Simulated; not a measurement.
# Os2O4, PBE +U: a self-consistent calculation at fixed positions

Program: an electronic-structure code (development build), plane waves with its own PAW datasets. The cell is a known structure type with other elements put in, at an estimated volume. It was generated, and needn't be a real material.

## Input

Lengths are in Å, energies in eV and positions fractional. Keys for the starting density, mixing and convergence are left out.

```yaml
crystal:
  lattice:
    - [4.53940374, 0.0, 0.0]
    - [0.0, 4.53940374, 0.0]
    - [0.0, 0.0, 2.98398466]
  symmetry: { detect: false, time_reversal: true }
  atoms:
    - { symbol: Os, position: [0.0, 0.0, 0.0], spin: 4.0 }
    - { symbol: Os, position: [0.5, 0.5, 0.5], spin: 4.0 }
    - { symbol: O, position: [0.304, 0.304, 0.0] }
    - { symbol: O, position: [0.696, 0.696, 0.0] }
    - { symbol: O, position: [0.804, 0.196, 0.5] }
    - { symbol: O, position: [0.196, 0.804, 0.5] }
kpoints:
  mp_grid: { grid: [4, 4, 6], shift: [0.0, 0.0, 0.0] }
magnetization:
  spin_polarized: true
scf:
  occupations: { method: fermi_dirac }
hamiltonian:
  pseudopotentials: { kind: paw }
  xc: pbe
  hubbard:
    projectors: all-electron-ortho-atomic
    sites: [{ species: Os, l: d, u_eff: 3.29 }]
basis:
  ecutwfc: 420
```

## Result

- Free energy: -25027.9067 eV per cell, -4171.3178 eV per atom (its zero depends on the PAW datasets)
- Energy extrapolated to zero smearing: -25027.8997 eV per cell
- Valence electrons: 56
- k-points at the start of the run: 52
- Spin: collinear
- Total spin moment of the cell: about 0.0 μB

Electrons near each atom are the smooth valence density's integral over a sphere (radii in Å: Os 1.40, O 0.95). The spheres may overlap, only waves up to 11 Å⁻¹ are summed, and the values aren't ionic charges. The spin moments are the program's own, from other spheres that don't overlap.

| Atom | Electrons | Spin moment, μB |
|---|---|---|
| Os 1 | 15.73 | -0.81 |
| Os 2 | 15.73 | 0.81 |
| O 3 | 5.88 | 0.02 |
| O 4 | 5.88 | 0.02 |
| O 5 | 5.88 | -0.02 |
| O 6 | 5.88 | -0.02 |

Long-wave Fourier components of the smooth valence density, as its integral over the cell times exp(-iG·r), in electrons:

| h k l | d, Å | Re | Im |
|---|---|---|---|
| 1 1 0 | 3.210 | 21.1 | 0.00 |
| 1 -1 0 | 3.210 | 21.1 | 0.00 |
| 0 1 1 | 2.494 | 9.40 | 0.00 |
| 0 1 -1 | 2.494 | 9.40 | 0.00 |
| 1 0 1 | 2.494 | 9.40 | 0.00 |
| 1 0 -1 | 2.494 | 9.40 | 0.00 |
| 0 2 0 | 2.270 | 1.87 | 0.00 |
| 2 0 0 | 2.270 | 1.87 | 0.00 |
| 1 1 1 | 2.186 | -11.9 | 0.00 |
| 1 1 -1 | 2.186 | -11.9 | 0.00 |
| 1 -1 1 | 2.186 | 11.9 | 0.00 |
| 1 -1 -1 | 2.186 | 11.9 | 0.00 |
| 1 2 0 | 2.030 | 7.52 | 0.00 |
| 1 -2 0 | 2.030 | -7.52 | 0.00 |

This state isn't known to be the ground state.
